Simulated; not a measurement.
# SnI3Tm, r2SCAN: a self-consistent calculation at fixed positions

Program: an electronic-structure code (development build), plane waves with its own PAW datasets. The cell is a known structure type with other elements put in, at an estimated volume. It was generated, and needn't be a real material.

## Input

Lengths are in Å, energies in eV and positions fractional. Keys for the starting density, mixing and convergence are left out.

```yaml
crystal:
  lattice:
    - [6.49175, 0.0, 0.0]
    - [0.0, 6.49175, 0.0]
    - [0.0, 0.0, 6.49175]
  atoms:
    - { symbol: Sn, position: [0.5, 0.5, 0.5] }
    - { symbol: I, position: [0.0, 0.5, 0.5] }
    - { symbol: I, position: [0.5, 0.0, 0.5] }
    - { symbol: I, position: [0.5, 0.5, 0.0] }
    - { symbol: Tm, position: [0.0, 0.0, 0.0] }
kpoints:
  mp_grid: { grid: [3, 3, 3], shift: [0.5, 0.5, 0.5] }
magnetization:
  spin_polarized: false
scf:
  occupations: { method: fermi_dirac }
hamiltonian:
  pseudopotentials: { kind: paw }
  xc: r2scan
basis:
  ecutwfc: 500
```

## Result

- Free energy: -41546.3974 eV per cell, -8309.2795 eV per atom (its zero depends on the PAW datasets)
- Energy extrapolated to zero smearing: -41546.1875 eV per cell
- Valence electrons: 88
- k-points at the start of the run: 14 (the crystal's symmetry wasn't imposed)
- Spin: not polarised

Electrons near each atom are the smooth valence density's integral over a sphere (radii in Å: Sn 1.40, I 1.40, Tm 1.40). The spheres may overlap, only waves up to 11 Å⁻¹ are summed, and the values aren't ionic charges.

| Atom | Electrons |
|---|---|
| Sn 1 | 11.88 |
| I 2 | 15.04 |
| I 3 | 15.04 |
| I 4 | 15.04 |
| Tm 5 | 20.74 |

Long-wave Fourier components of the smooth valence density, as its integral over the cell times exp(-iG·r), in electrons:

| h k l | d, Å | Re | Im |
|---|---|---|---|
| 0 0 1 | 6.492 | -6.64 | 0.00 |
| 0 1 0 | 6.492 | -6.64 | 0.00 |
| 1 0 0 | 6.492 | -6.64 | 0.00 |
| 0 1 1 | 4.590 | 15.9 | 0.00 |
| 0 1 -1 | 4.590 | 15.9 | 0.00 |
| 1 0 1 | 4.590 | 15.9 | 0.00 |
| 1 0 -1 | 4.590 | 15.9 | 0.00 |
| 1 1 0 | 4.590 | 15.9 | 0.00 |
| 1 -1 0 | 4.590 | 15.9 | 0.00 |
| 1 1 1 | 3.748 | 44.0 | 0.00 |
| 1 1 -1 | 3.748 | 44.0 | 0.00 |
| 1 -1 1 | 3.748 | 44.0 | 0.00 |
| 1 -1 -1 | 3.748 | 44.0 | 0.00 |
| 0 0 2 | 3.246 | 57.5 | 0.00 |

This state isn't known to be the ground state.
